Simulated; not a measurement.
# Mo2P2, r2SCAN: a self-consistent calculation at fixed positions

Program: an electronic-structure code (development build), plane waves with its own PAW datasets. The cell is strained, with displaced atoms. It was generated, and needn't be a real material.

## Input

Lengths are in Å, energies in eV and positions fractional. Keys for the starting density, mixing and convergence are left out.

```yaml
crystal:
  lattice:
    - [3.333209, 0.0731, 0.077675]
    - [-1.603298, 2.803012, -0.059542]
    - [0.153809, -0.047339, 6.328248]
  atoms:
    - { symbol: Mo, position: [0.95848, 0.954926, 0.004072] }
    - { symbol: Mo, position: [0.004964, 0.054496, 0.524181] }
    - { symbol: P, position: [0.313625, 0.63794, 0.273456] }
    - { symbol: P, position: [0.341023, 0.684358, 0.749178] }
kpoints:
  mp_grid: { grid: [6, 6, 3], shift: [0.5, 0.0, 0.0] }
magnetization:
  spin_polarized: false
scf:
  occupations: { method: fermi_dirac }
  lower_state_search: "off"
hamiltonian:
  pseudopotentials: { kind: paw }
  xc: r2scan
basis:
  ecutwfc: 500
```

## Result

- Free energy: -11455.6178 eV per cell, -2863.9045 eV per atom (its zero depends on the PAW datasets)
- Energy extrapolated to zero smearing: -11455.5909 eV per cell
- Valence electrons: 38
- k-points at the start of the run: 54
- Spin: not polarised

Electrons near each atom are the smooth valence density's integral over a sphere (radii in Å: Mo 1.40, P 1.39). The spheres may overlap, only waves up to 11 Å⁻¹ are summed, and the values aren't ionic charges.

| Atom | Electrons |
|---|---|
| Mo 1 | 12.76 |
| Mo 2 | 13.08 |
| P 3 | 5.02 |
| P 4 | 5.33 |

Long-wave Fourier components of the smooth valence density, as the integral over the cell of the density times exp(-iG·r), in electrons:

| h k l | d, Å | Re | Im |
|---|---|---|---|
| 0 0 1 | 6.322 | -0.47 | 1.57 |
| 0 0 2 | 3.161 | 12.0 | -2.31 |
| 1 0 0 | 2.928 | 13.2 | -1.26 |
| 0 1 0 | 2.837 | 12.1 | 2.14 |
| 1 -1 0 | 2.816 | 12.5 | 4.65 |
| 1 0 1 | 2.692 | -0.12 | 2.86 |
| 1 0 -1 | 2.623 | -0.11 | 1.47 |
| 1 -1 1 | 2.620 | 0.18 | -1.70 |
| 0 1 -1 | 2.604 | 0.16 | 2.80 |
| 0 1 1 | 2.573 | 0.45 | 4.89 |
| 1 -1 -1 | 2.527 | 0.65 | -2.85 |
| 1 0 2 | 2.186 | 10.4 | 0.36 |
| 1 -1 2 | 2.156 | 10.3 | -1.36 |
| 0 1 -2 | 2.129 | 9.99 | 0.64 |

This state isn't known to be the ground state.
